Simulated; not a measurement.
# Zr4Si2, PBE: a self-consistent calculation at fixed positions

Program: an electronic-structure code (development build), plane waves with its own PAW datasets. The cell is strained, with displaced atoms. It was generated, and needn't be a real material.

## Input

Lengths are in Å, energies in eV and positions fractional. Keys for the starting density, mixing and convergence are left out.

```yaml
crystal:
  lattice:
    - [0.021532, 0.040275, 5.336336]
    - [3.35258, -3.348028, 2.656464]
    - [3.325779, 3.342759, -2.629573]
  atoms:
    - { symbol: Zr, position: [0.648697, 0.479613, 0.784841] }
    - { symbol: Zr, position: [0.176055, 0.186325, 0.500038] }
    - { symbol: Zr, position: [0.393961, 0.481048, 0.206364] }
    - { symbol: Zr, position: [0.819244, 0.833679, 0.48761] }
    - { symbol: Si, position: [0.268198, 0.96762, 0.978702] }
    - { symbol: Si, position: [0.737541, 0.047146, 0.037253] }
kpoints:
  mp_grid: { grid: [4, 4, 4], shift: [0.5, 0.0, 0.5] }
magnetization:
  spin_polarized: false
scf:
  occupations: { method: fermi_dirac }
  lower_state_search: "off"
hamiltonian:
  pseudopotentials: { kind: paw }
  xc: pbe
basis:
  ecutwfc: 420
```

## Result

- Free energy: -18010.5998 eV per cell, -3001.7666 eV per atom (its zero depends on the PAW datasets)
- Energy extrapolated to zero smearing: -18010.5417 eV per cell
- Valence electrons: 56
- k-points at the start of the run: 32
- Spin: not polarised

Electrons near each atom are the smooth valence density's integral over a sphere (radii in Å: Zr 1.40, Si 1.40). The spheres may overlap, only waves up to 11 Å⁻¹ are summed, and the values aren't ionic charges.

| Atom | Electrons |
|---|---|
| Zr 1 | 10.07 |
| Zr 2 | 10.04 |
| Zr 3 | 10.15 |
| Zr 4 | 10.05 |
| Si 5 | 3.51 |
| Si 6 | 3.63 |

Long-wave Fourier components of the smooth valence density, as its integral over the cell times exp(-iG·r), in electrons:

| h k l | d, Å | Re | Im |
|---|---|---|---|
| 0 1 0 | 4.745 | -4.92 | -2.93 |
| 0 0 1 | 4.737 | -8.50 | -0.84 |
| 1 0 0 | 4.212 | -4.65 | 1.65 |
| 1 1 0 | 4.185 | 2.15 | 0.34 |
| 1 0 -1 | 4.152 | -0.42 | -1.24 |
| 1 1 -1 | 4.151 | 0.78 | -0.48 |
| 0 1 -1 | 3.365 | -6.82 | 0.35 |
| 0 1 1 | 3.339 | -6.04 | -0.62 |
| 2 1 -1 | 2.668 | 18.1 | -2.36 |
| 1 0 1 | 2.636 | -12.4 | 0.73 |
| 1 -1 0 | 2.631 | 16.0 | -1.02 |
| 1 1 1 | 2.623 | 15.3 | 0.05 |
| 1 2 0 | 2.611 | -15.9 | 0.21 |
| 1 -1 -1 | 2.610 | -15.4 | 1.00 |

This state isn't known to be the ground state.
